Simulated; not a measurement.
# Be4Sb4S4, a composed functional: a self-consistent calculation at fixed positions

Program: an electronic-structure code (development build), plane waves with its own PAW datasets. The cell is a known structure type with other elements put in, then strained and with its atoms displaced. It was generated, and needn't be a real material.

## Input

Lengths are in Å, energies in eV and positions fractional. Keys for the starting density, mixing and convergence are left out.

```yaml
crystal:
  lattice:
    - [5.907527, -0.009839, -0.017029]
    - [-0.009692, 5.824448, 0.01208]
    - [2.209646, 0.007653, 5.529591]
  atoms:
    - { symbol: Be, position: [0.666345, 0.045441, 0.329964] }
    - { symbol: Be, position: [0.290097, 0.502319, 0.206835] }
    - { symbol: Be, position: [0.282285, 0.991486, 0.695888] }
    - { symbol: Be, position: [0.692731, 0.51916, 0.787896] }
    - { symbol: Sb, position: [0.194029, 0.090274, 0.118919] }
    - { symbol: Sb, position: [0.853799, 0.630435, 0.337795] }
    - { symbol: Sb, position: [0.807271, 0.934287, 0.885263] }
    - { symbol: Sb, position: [0.173359, 0.386919, 0.66338] }
    - { symbol: S, position: [0.657459, 0.156987, 0.665672] }
    - { symbol: S, position: [0.364151, 0.664996, 0.836077] }
    - { symbol: S, position: [0.431095, 0.827164, 0.288322] }
    - { symbol: S, position: [0.646624, 0.366051, 0.189644] }
kpoints:
  mp_grid: { grid: [4, 3, 3], shift: [0.5, 0.0, 0.0] }
magnetization:
  spin_polarized: false
scf:
  occupations: { method: fermi_dirac, width: 0.0147 }
  lower_state_search: "off"
hamiltonian:
  pseudopotentials: { kind: paw }
  xc: { exchange: slater, correlation: pbe }
basis:
  ecutwfc: 420
```

## Result

- Free energy: -28864.2826 eV per cell, -2405.3569 eV per atom (its zero depends on the PAW datasets)
- Energy extrapolated to zero smearing: -28864.2800 eV per cell
- Valence electrons: 92
- k-points at the start of the run: 18
- Spin: not polarised

Electrons near each atom are the smooth valence density's integral over a sphere (radii in Å: Be 1.31, Sb 1.40, S 1.32). The spheres may overlap, only waves up to 11 Å⁻¹ are summed, and the values aren't ionic charges.

| Atom | Electrons |
|---|---|
| Be 1 | 2.63 |
| Be 2 | 2.14 |
| Be 3 | 2.10 |
| Be 4 | 2.08 |
| Sb 5 | 13.18 |
| Sb 6 | 13.27 |
| Sb 7 | 13.36 |
| Sb 8 | 13.20 |
| S 9 | 5.55 |
| S 10 | 5.51 |
| S 11 | 5.52 |
| S 12 | 5.50 |

Long-wave Fourier components of the smooth valence density, as its integral over the cell times exp(-iG·r), in electrons:

| h k l | d, Å | Re | Im |
|---|---|---|---|
| 0 1 0 | 5.824 | 3.22 | -0.08 |
| 0 0 1 | 5.536 | 5.73 | -0.94 |
| 1 0 0 | 5.492 | 7.72 | 0.73 |
| 1 0 1 | 4.906 | 2.50 | -0.81 |
| 0 1 1 | 4.021 | 23.8 | 0.51 |
| 1 -1 0 | 4.005 | 11.7 | 2.99 |
| 0 1 -1 | 4.004 | 11.6 | -0.40 |
| 1 1 0 | 3.987 | -15.0 | 1.90 |
| 1 -1 1 | 3.753 | -16.1 | 0.73 |
| 1 1 1 | 3.751 | -9.40 | 0.36 |
| 1 0 -1 | 3.333 | -2.83 | -0.99 |
| 1 0 2 | 2.946 | -23.6 | 1.13 |
| 2 0 1 | 2.926 | -1.24 | -3.56 |
| 0 2 0 | 2.912 | 8.27 | -1.94 |

This state isn't known to be the ground state.
